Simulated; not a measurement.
# ErSe2K, PBEsol +U: a self-consistent calculation at fixed positions

Program: an electronic-structure code (development build), plane waves with its own PAW datasets. The cell is a known structure type with other elements put in, at an estimated volume. It was generated, and needn't be a real material.

## Input

Lengths are in Å, energies in eV and positions fractional. Keys for the starting density, mixing and convergence are left out.

```yaml
crystal:
  lattice:
    - [4.29248392, 0.0, 0.0]
    - [-2.14624196, 3.71740589, 0.0]
    - [-2.14624196, 1.2391353, 7.20317886]
  atoms:
    - { symbol: Er, position: [0.0, 0.0, 0.0] }
    - { symbol: Se, position: [0.25741, 0.74259, 0.77223] }
    - { symbol: Se, position: [0.74259, 0.25741, 0.22777] }
    - { symbol: K, position: [0.5, 0.5, 0.5] }
kpoints:
  mp_grid: { grid: [5, 5, 3], shift: [0.0, 0.0, 0.5] }
magnetization:
  spin_polarized: false
scf:
  occupations: { method: methfessel_paxton, width: 0.1417 }
hamiltonian:
  pseudopotentials: { kind: paw }
  xc: pbesol
  hubbard:
    projectors: all-electron-ortho-atomic
    sites: [{ species: Er, l: f, u_eff: 6.36 }]
basis:
  ecutwfc: 420
```

## Result

- Free energy: -24340.5568 eV per cell, -6085.1392 eV per atom (its zero depends on the PAW datasets)
- Energy extrapolated to zero smearing: -24340.5589 eV per cell
- Valence electrons: 63
- k-points at the start of the run: 24
- Spin: not polarised

Electrons near each atom are the smooth valence density's integral over a sphere (radii in Å: Er 1.40, Se 1.40, K 1.40). The spheres may overlap, only waves up to 11 Å⁻¹ are summed, and the values aren't ionic charges.

| Atom | Electrons |
|---|---|
| Er 1 | 19.93 |
| Se 2 | 14.97 |
| Se 3 | 14.97 |
| K 4 | 7.91 |

Eigenvalues of the Hubbard occupation matrices (for one spin):

- Er 1 4f: 0.00 0.96 0.97 0.97 1.00 1.00 1.00

Long-wave Fourier components of the smooth valence density, as its integral over the cell times exp(-iG·r), in electrons:

| h k l | d, Å | Re | Im |
|---|---|---|---|
| 0 0 1 | 7.203 | 16.3 | 0.00 |
| 1 0 0 | 3.664 | 9.21 | 0.00 |
| 1 -1 -1 | 3.664 | 9.21 | 0.00 |
| 0 1 0 | 3.664 | 9.21 | 0.00 |
| 0 0 2 | 3.602 | -1.36 | 0.00 |
| 1 0 -1 | 3.515 | -2.19 | 0.00 |
| 1 -1 0 | 3.515 | -2.19 | 0.00 |
| 0 1 1 | 3.515 | -2.19 | 0.00 |
| 1 0 1 | 3.062 | 41.7 | 0.00 |
| 0 1 -1 | 3.062 | 41.7 | 0.00 |
| 1 -1 -2 | 3.062 | 41.7 | 0.00 |
| 0 1 2 | 2.818 | 4.42 | 0.00 |
| 1 0 -2 | 2.818 | 4.42 | 0.00 |
| 1 -1 1 | 2.818 | 4.42 | 0.00 |

This state isn't known to be the ground state.
